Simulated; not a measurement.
# Os2B4, PBE: a self-consistent calculation at fixed positions

Program: an electronic-structure code (development build), plane waves with its own PAW datasets. The cell is strained, with displaced atoms. It was generated, and needn't be a real material.

## Input

Lengths are in Å, energies in eV and positions fractional. Keys for the starting density, mixing and convergence are left out.

```yaml
crystal:
  lattice:
    - [4.643551, -0.021926, 0.036338]
    - [-0.013444, 2.818238, -0.045568]
    - [0.031776, -0.064988, 4.107788]
  atoms:
    - { symbol: Os, position: [0.244248, 0.228199, 0.147381] }
    - { symbol: Os, position: [0.768099, 0.755891, 0.866745] }
    - { symbol: B, position: [0.057392, 0.25892, 0.618842] }
    - { symbol: B, position: [0.451154, 0.241847, 0.654328] }
    - { symbol: B, position: [0.532833, 0.744816, 0.377548] }
    - { symbol: B, position: [0.959136, 0.75313, 0.371815] }
kpoints:
  mp_grid: { grid: [4, 6, 5], shift: [0.0, 0.5, 0.5] }
magnetization:
  spin_polarized: false
scf:
  occupations: { method: fermi_dirac }
  lower_state_search: "off"
hamiltonian:
  pseudopotentials: { kind: paw }
  xc: pbe
basis:
  ecutwfc: 420
```

## Result

- Free energy: -23393.4012 eV per cell, -3898.9002 eV per atom (its zero depends on the PAW datasets)
- Energy extrapolated to zero smearing: -23393.3736 eV per cell
- Valence electrons: 44
- k-points at the start of the run: 60
- Spin: not polarised

Electrons near each atom are the smooth valence density's integral over a sphere (radii in Å: Os 1.40, B 1.15). The spheres may overlap, only waves up to 11 Å⁻¹ are summed, and the values aren't ionic charges.

| Atom | Electrons |
|---|---|
| Os 1 | 15.55 |
| Os 2 | 15.39 |
| B 3 | 3.55 |
| B 4 | 3.38 |
| B 5 | 3.32 |
| B 6 | 3.53 |

Long-wave Fourier components of the smooth valence density, as the integral over the cell of the density times exp(-iG·r), in electrons:

| h k l | d, Å | Re | Im |
|---|---|---|---|
| 1 0 0 | 4.643 | 1.81 | -0.49 |
| 0 0 1 | 4.106 | 9.40 | -0.48 |
| 1 0 1 | 3.099 | -12.5 | 1.04 |
| 1 0 -1 | 3.053 | 13.8 | 0.49 |
| 0 1 0 | 2.817 | 1.46 | 0.05 |
| 1 -1 0 | 2.418 | 14.8 | -1.25 |
| 1 1 0 | 2.399 | -14.6 | -0.14 |
| 0 1 -1 | 2.358 | 8.56 | 0.97 |
| 2 0 0 | 2.321 | -10.1 | 1.01 |
| 0 1 1 | 2.289 | -6.88 | -0.12 |
| 1 -1 1 | 2.117 | 6.57 | -1.01 |
| 1 1 -1 | 2.089 | -4.92 | -0.01 |
| 1 1 1 | 2.054 | -7.59 | 0.20 |
| 0 0 2 | 2.053 | -2.48 | 0.22 |

This state isn't known to be the ground state.
